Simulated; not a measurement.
# CoO2, PBE +U with spin-orbit coupling: a self-consistent calculation at fixed positions

Program: an electronic-structure code (development build), plane waves with its own PAW datasets. The cell is strained, with displaced atoms. It was generated, and needn't be a real material.

## Input

Lengths are in Å, energies in eV and positions fractional. Keys for the starting density, mixing and convergence are left out.

```yaml
crystal:
  lattice:
    - [2.411775, 1.343352, 0.01851]
    - [2.431208, -1.376618, -0.001368]
    - [1.500188, -0.08613, -11.000892]
  atoms:
    - { symbol: Co, position: [0.980449, 0.933318, 0.997536], spin: 3, spin_axis: [0.13512, -0.00776, -0.9908] }
    - { symbol: O, position: [0.613088, 0.640333, 0.120735] }
    - { symbol: O, position: [0.354189, 0.362446, 0.932073] }
kpoints:
  mp_grid: { grid: [8, 7, 2], shift: [0.0, 0.0, 0.0] }
magnetization:
  noncollinear: true
  spin_orbit: true
scf:
  occupations: { method: fermi_dirac }
hamiltonian:
  pseudopotentials: { kind: paw_fr }
  xc: pbe
  hubbard:
    projectors: all-electron-ortho-atomic
    sites: [{ species: Co, l: d, u_eff: 1.74 }]
basis:
  ecutwfc: 420
```

## Result

- Free energy: -6255.7570 eV per cell, -2085.2523 eV per atom (its zero depends on the PAW datasets)
- Energy extrapolated to zero smearing: -6255.7291 eV per cell
- Valence electrons: 29
- k-points at the start of the run: 112
- Spin: spinor wavefunctions
- Total spin moment of the cell: about (-0.9, 0.1, -0.1) μB

Electrons near each atom are the smooth valence density's integral over a sphere (radii in Å: Co 1.39, O 0.95). The spheres may overlap, only waves up to 11 Å⁻¹ are summed, and the values aren't ionic charges. The spin moments are the program's own, under a smooth weight round each atom that overlaps its neighbours', so an atom can show some of a neighbour's spin and they needn't add up to the total.

| Atom | Electrons | Spin moment (x, y, z), μB |
|---|---|---|
| Co 1 | 18.73 | -0.51, 0.04, -0.04 |
| O 2 | 5.40 | -0.33, 0.03, -0.01 |
| O 3 | 5.92 | -0.28, 0.02, -0.02 |

Eigenvalues of the Hubbard occupation matrices (spin and orbital together):

- Co 1 3d: 0.47 0.47 0.49 0.50 0.73 0.85 0.90 0.95 0.98 0.99

Long-wave Fourier components of the smooth valence density, as the integral over the cell of the density times exp(-iG·r), in electrons:

| h k l | d, Å | Re | Im |
|---|---|---|---|
| 0 0 1 | 11.005 | 26.0 | -1.40 |
| 0 0 2 | 5.503 | 19.0 | -0.87 |
| 0 0 3 | 3.668 | 11.8 | 1.62 |
| 0 0 4 | 2.751 | 7.24 | 4.39 |
| 1 1 1 | 2.412 | 4.50 | 6.23 |
| 1 1 0 | 2.400 | 8.49 | 5.65 |
| 0 1 0 | 2.378 | 5.29 | 4.41 |
| 0 1 1 | 2.363 | 9.08 | 4.60 |
| 1 0 0 | 2.354 | 5.84 | 0.74 |
| 1 0 1 | 2.327 | 9.46 | 1.44 |
| 1 1 2 | 2.314 | 2.31 | 7.43 |
| 0 1 -1 | 2.288 | 3.15 | 3.14 |
| 1 1 -1 | 2.284 | 12.2 | 6.18 |
| 1 0 -1 | 2.278 | 4.00 | -0.68 |

This state isn't known to be the ground state.
